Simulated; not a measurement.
# ScTl2, r2SCAN: a self-consistent calculation at fixed positions

Program: an electronic-structure code (development build), plane waves with its own PAW datasets. The cell is a known structure type with other elements put in, at an estimated volume. It was generated, and needn't be a real material.

## Input

Lengths are in Å, energies in eV and positions fractional. Keys for the starting density, mixing and convergence are left out.

```yaml
crystal:
  lattice:
    - [4.832132, 0.0, 0.0]
    - [-2.416066, 4.184753, 0.0]
    - [0.0, 0.0, 3.602223]
  atoms:
    - { symbol: Sc, position: [0.0, 0.0, 0.0] }
    - { symbol: Tl, position: [0.3333, 0.6667, 0.5] }
    - { symbol: Tl, position: [0.6666, 0.3333, 0.5] }
kpoints:
  mp_grid: { grid: [4, 4, 5], shift: [0.0, 0.0, 0.0] }
magnetization:
  spin_polarized: false
scf:
  occupations: { method: cold, width: 0.1063 }
  lower_state_search: "off"
hamiltonian:
  pseudopotentials: { kind: paw }
  xc: r2scan
basis:
  ecutwfc: 500
```

## Result

- Free energy: -25057.6243 eV per cell, -8352.5414 eV per atom (its zero depends on the PAW datasets)
- Energy extrapolated to zero smearing: -25057.6241 eV per cell
- Valence electrons: 37
- k-points at the start of the run: 21
- Spin: not polarised

Electrons near each atom are the smooth valence density's integral over a sphere (radii in Å: Sc 1.40, Tl 1.40). The spheres may overlap, only waves up to 11 Å⁻¹ are summed, and the values aren't ionic charges.

| Atom | Electrons |
|---|---|
| Sc 1 | 9.31 |
| Tl 2 | 11.48 |
| Tl 3 | 11.48 |

Long-wave Fourier components of the smooth valence density, as its integral over the cell times exp(-iG·r), in electrons:

| h k l | d, Å | Re | Im |
|---|---|---|---|
| 0 1 0 | 4.185 | -1.31 | 0.00 |
| 1 0 0 | 4.185 | -1.31 | 0.00 |
| 1 -1 0 | 4.185 | -1.31 | 0.00 |
| 0 0 1 | 3.602 | -9.33 | 0.00 |
| 0 1 1 | 2.730 | 11.9 | 0.00 |
| 0 1 -1 | 2.730 | 11.9 | 0.00 |
| 1 0 1 | 2.730 | 11.9 | 0.00 |
| 1 0 -1 | 2.730 | 11.9 | 0.00 |
| 1 -1 1 | 2.730 | 11.9 | 0.00 |
| 1 -1 -1 | 2.730 | 11.9 | 0.00 |
| 1 1 0 | 2.416 | 15.6 | 0.00 |
| 1 -2 0 | 2.416 | 15.6 | 0.00 |
| 2 -1 0 | 2.416 | 15.6 | 0.01 |
| 0 2 0 | 2.092 | 0.30 | 0.00 |

This state isn't known to be the ground state.
